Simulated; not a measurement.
# TeNa2, LDA: a self-consistent calculation at fixed positions

Program: an electronic-structure code (development build), plane waves with its own PAW datasets. The cell matches entry 1538741 of the Crystallography Open Database, at 1.013 times its volume per atom.

## Input

Lengths are in Å, energies in eV and positions fractional. Keys for the starting density, mixing and convergence are left out.

```yaml
crystal:
  lattice:
    - [0.0, 3.68123431, 3.68123431]
    - [3.68123431, 0.0, 3.68123431]
    - [3.68123431, 3.68123431, 0.0]
  atoms:
    - { symbol: Te, position: [0.0, 0.0, 0.0] }
    - { symbol: Na, position: [0.25, 0.25, 0.25] }
    - { symbol: Na, position: [0.75, 0.75, 0.75] }
kpoints:
  mp_grid: { grid: [4, 4, 4], shift: [0.0, 0.0, 0.0] }
magnetization:
  spin_polarized: false
scf:
  occupations: { method: fermi_dirac }
  lower_state_search: "off"
hamiltonian:
  pseudopotentials: { kind: paw }
  xc: lda
basis:
  ecutwfc: 420
```

## Result

- Free energy: -9763.1256 eV per cell, -3254.3752 eV per atom (its zero depends on the PAW datasets)
- Energy extrapolated to zero smearing: -9763.1256 eV per cell
- Valence electrons: 34
- k-points at the start of the run: 8
- Spin: not polarised

Electrons near each atom are the smooth valence density's integral over a sphere (radii in Å: Te 1.40, Na 1.40). The spheres may overlap, only waves up to 11 Å⁻¹ are summed, and the values aren't ionic charges.

| Atom | Electrons |
|---|---|
| Te 1 | 14.18 |
| Na 2 | 8.24 |
| Na 3 | 8.24 |

Long-wave Fourier components of the smooth valence density, as its integral over the cell times exp(-iG·r), in electrons:

| h k l | d, Å | Re | Im |
|---|---|---|---|
| 0 0 1 | 4.251 | 12.1 | 0.00 |
| 0 1 0 | 4.251 | 12.1 | 0.00 |
| 1 0 0 | 4.251 | 12.1 | 0.00 |
| 1 1 1 | 4.251 | 12.1 | 0.00 |
| 0 1 1 | 3.681 | -3.21 | 0.00 |
| 1 0 1 | 3.681 | -3.21 | 0.00 |
| 1 1 0 | 3.681 | -3.21 | 0.00 |
| 0 1 -1 | 2.603 | 20.6 | 0.00 |
| 1 0 -1 | 2.603 | 20.6 | 0.00 |
| 1 1 2 | 2.603 | 20.6 | 0.00 |
| 1 2 1 | 2.603 | 20.6 | 0.00 |
| 1 -1 0 | 2.603 | 20.6 | 0.00 |
| 2 1 1 | 2.603 | 20.6 | 0.00 |
| 0 1 2 | 2.220 | 6.75 | 0.00 |

This state isn't known to be the ground state.
